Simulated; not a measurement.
# LaS2Rb, PBE: a self-consistent calculation at fixed positions

Program: an electronic-structure code (development build), plane waves with its own PAW datasets. The cell is a known structure type with other elements put in, then strained and with its atoms displaced. It was generated, and needn't be a real material.

## Input

Lengths are in Å, energies in eV and positions fractional. Keys for the starting density, mixing and convergence are left out.

```yaml
crystal:
  lattice:
    - [2.07712, 3.553321, 0.037514]
    - [-1.962912, 3.487383, 0.010145]
    - [-1.949835, 1.1919, 7.611842]
  atoms:
    - { symbol: La, position: [0.510353, 0.017216, 0.488542] }
    - { symbol: S, position: [0.324924, 0.498117, 0.688561] }
    - { symbol: S, position: [0.735693, 0.466316, 0.358304] }
    - { symbol: Rb, position: [0.961545, 0.061999, 0.976886] }
kpoints:
  mp_grid: { grid: [5, 5, 3], shift: [0.0, 0.5, 0.0] }
magnetization:
  spin_polarized: false
scf:
  occupations: { method: fermi_dirac, width: 0.0209 }
  lower_state_search: "off"
hamiltonian:
  pseudopotentials: { kind: paw }
  xc: pbe
basis:
  ecutwfc: 420
```

## Result

- Free energy: -11326.6157 eV per cell, -2831.6539 eV per atom (its zero depends on the PAW datasets)
- Energy extrapolated to zero smearing: -11326.6157 eV per cell
- Valence electrons: 32
- k-points at the start of the run: 38
- Spin: not polarised

Electrons near each atom are the smooth valence density's integral over a sphere (radii in Å: La 1.40, S 1.32, Rb 1.40). The spheres may overlap, only waves up to 11 Å⁻¹ are summed, and the values aren't ionic charges.

| Atom | Electrons |
|---|---|
| La 1 | 8.61 |
| S 2 | 5.48 |
| S 3 | 5.71 |
| Rb 4 | 7.49 |

Long-wave Fourier components of the smooth valence density, as its integral over the cell times exp(-iG·r), in electrons:

| h k l | d, Å | Re | Im |
|---|---|---|---|
| 0 0 1 | 7.617 | -7.00 | 1.33 |
| 0 0 2 | 3.808 | 7.19 | 3.46 |
| 1 0 0 | 3.520 | -2.18 | 1.89 |
| 1 1 0 | 3.471 | 2.46 | -0.05 |
| 0 1 1 | 3.413 | 2.61 | -1.10 |
| 1 1 1 | 3.375 | 3.37 | 0.91 |
| 1 0 -1 | 3.375 | 5.10 | 0.01 |
| 0 1 0 | 3.311 | 2.81 | -2.99 |
| 1 0 1 | 3.042 | 13.4 | -0.22 |
| 1 1 -1 | 2.978 | 11.2 | -1.90 |
| 0 1 2 | 2.950 | 11.0 | -0.86 |
| 1 1 2 | 2.806 | 2.94 | -0.48 |
| 1 0 -2 | 2.780 | 4.79 | 1.05 |
| 0 1 -1 | 2.762 | 2.37 | -0.54 |

This state isn't known to be the ground state.
